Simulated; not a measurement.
# Mn2DySi2, PBE +U: a self-consistent calculation at fixed positions

Program: an electronic-structure code (development build), plane waves with its own PAW datasets. The cell matches entry 1541355 of the Crystallography Open Database, at 0.998 times its volume per atom.

## Input

Lengths are in Å, energies in eV and positions fractional. Keys for the starting density, mixing and convergence are left out.

```yaml
crystal:
  lattice:
    - [-1.95676128, 1.95676128, 5.2166976]
    - [1.95676128, -1.95676128, 5.2166976]
    - [1.95676128, 1.95676128, -5.2166976]
  atoms:
    - { symbol: Mn, position: [0.75, 0.25, 0.5], spin: 4.5 }
    - { symbol: Mn, position: [0.25, 0.75, 0.5], spin: 4.5 }
    - { symbol: Dy, position: [0.0, 0.0, 0.0], spin: 5.0 }
    - { symbol: Si, position: [0.375, 0.375, 0.0] }
    - { symbol: Si, position: [0.625, 0.625, 0.0] }
kpoints:
  mp_grid: { grid: [5, 5, 6], shift: [0.5, 0.5, 0.5] }
magnetization:
  spin_polarized: true
scf:
  occupations: { method: fermi_dirac }
hamiltonian:
  pseudopotentials: { kind: paw }
  xc: pbe
  hubbard:
    projectors: atomic
    sites:
      - { species: Dy, l: f, u_eff: 6.36 }
      - { species: Mn, l: d, u_eff: 2.17 }
basis:
  ecutwfc: 420
```

## Result

- Free energy: -19673.4306 eV per cell, -3934.6861 eV per atom (its zero depends on the PAW datasets)
- Energy extrapolated to zero smearing: -19673.3854 eV per cell
- Valence electrons: 58
- k-points at the start of the run: 75 (the crystal's symmetry wasn't imposed)
- Spin: collinear
- Total spin moment of the cell: about 0.7 μB

Electrons near each atom are the smooth valence density's integral over a sphere (radii in Å: Mn 1.40, Dy 1.40, Si 1.40). The spheres may overlap, only waves up to 11 Å⁻¹ are summed, and the values aren't ionic charges. The spin moments are the program's own, from other spheres that don't overlap.

| Atom | Electrons | Spin moment, μB |
|---|---|---|
| Mn 1 | 14.84 | -2.34 |
| Mn 2 | 14.84 | -2.34 |
| Dy 3 | 17.74 | 5.17 |
| Si 4 | 3.78 | 0.10 |
| Si 5 | 3.78 | 0.10 |

Long-wave Fourier components of the smooth valence density, as its integral over the cell times exp(-iG·r), in electrons:

| h k l | d, Å | Re | Im |
|---|---|---|---|
| 1 1 -1 | 5.217 | -9.70 | 0.00 |
| 0 1 -1 | 3.664 | 11.8 | 0.00 |
| 0 1 0 | 3.664 | 11.8 | 0.00 |
| 1 0 0 | 3.664 | 11.8 | 0.00 |
| 1 0 -1 | 3.664 | 11.8 | 0.00 |
| 0 0 1 | 2.767 | -6.38 | 0.00 |
| 1 -1 0 | 2.767 | -6.38 | 0.00 |
| 2 2 -2 | 2.608 | 28.6 | 0.00 |
| 1 2 -2 | 2.600 | 12.1 | 0.00 |
| 1 2 -1 | 2.600 | 12.1 | 0.00 |
| 2 1 -1 | 2.600 | 12.1 | 0.00 |
| 2 1 -2 | 2.600 | 12.1 | 0.00 |
| 0 2 -1 | 2.445 | 28.4 | 0.00 |
| 1 1 0 | 2.445 | 28.5 | 0.00 |

This state isn't known to be the ground state. An open f shell has many self-consistent states, and a run often ends in a higher one.
